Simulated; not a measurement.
# Au2In4, a composed functional: a self-consistent calculation at fixed positions

Program: an electronic-structure code (development build), plane waves with its own PAW datasets. The cell is strained, with displaced atoms. It was generated, and needn't be a real material.

## Input

Lengths are in Å, energies in eV and positions fractional. Keys for the starting density, mixing and convergence are left out.

```yaml
crystal:
  lattice:
    - [-3.250281, 0.002457, 3.182487]
    - [3.256725, -0.075606, 3.188931]
    - [-0.078063, 6.55556, -0.07315]
  atoms:
    - { symbol: Au, position: [0.017246, 0.002389, 0.994385] }
    - { symbol: Au, position: [0.515084, 0.490622, 0.50602] }
    - { symbol: In, position: [0.995892, 0.491335, 0.239719] }
    - { symbol: In, position: [0.505922, 0.002346, 0.746783] }
    - { symbol: In, position: [0.004975, 0.521448, 0.751713] }
    - { symbol: In, position: [0.498713, 0.975124, 0.254179] }
kpoints:
  mp_grid: { grid: [2, 2, 2], shift: [0, 0, 0] }
magnetization:
  spin_polarized: false
scf:
  occupations: { method: fermi_dirac }
hamiltonian:
  pseudopotentials: { kind: paw }
  xc: { exchange: pbesol, correlation: pbesol, exx: { coeff: 0.206 } }
basis:
  ecutwfc: 420
```

## Result

The hybrid ran on the mesh above. Its free energy and density were then corrected to a 4×4×3 mesh, by adding the change that a PBEsol run showed between the two meshes.

- Free energy: -48260.2495 eV per cell, -8043.3749 eV per atom (its zero depends on the PAW datasets)
- Valence electrons: 90
- k-points at the start of the run: 8
- Spin: not polarised

Electrons near each atom are the smooth valence density's integral over a sphere (radii in Å: Au 1.40, In 1.40). The spheres may overlap, only waves up to 11 Å⁻¹ are summed, and the values aren't ionic charges.

| Atom | Electrons |
|---|---|
| Au 1 | 18.05 |
| Au 2 | 18.02 |
| In 3 | 11.50 |
| In 4 | 11.52 |
| In 5 | 11.53 |
| In 6 | 11.49 |

Long-wave Fourier components of the smooth valence density, as its integral over the cell times exp(-iG·r), in electrons:

| h k l | d, Å | Re | Im |
|---|---|---|---|
| 0 0 1 | 6.553 | 0.33 | 1.27 |
| 0 1 0 | 4.555 | 0.01 | 1.06 |
| 1 0 0 | 4.548 | -0.02 | 0.03 |
| 0 1 -1 | 3.799 | 26.8 | 0.43 |
| 1 0 1 | 3.737 | 28.6 | -2.82 |
| 1 0 -1 | 3.735 | 28.4 | -2.79 |
| 0 1 1 | 3.684 | 26.1 | 0.67 |
| 0 0 2 | 3.276 | -7.22 | -0.84 |
| 1 -1 0 | 3.253 | -7.29 | -2.31 |
| 1 1 0 | 3.185 | -6.94 | -2.17 |
| 1 -1 1 | 2.942 | 1.87 | 1.43 |
| 1 1 -1 | 2.890 | 3.00 | -1.77 |
| 1 -1 -1 | 2.886 | -2.10 | -0.13 |
| 1 1 1 | 2.840 | -3.52 | -0.17 |

This state isn't known to be the ground state.
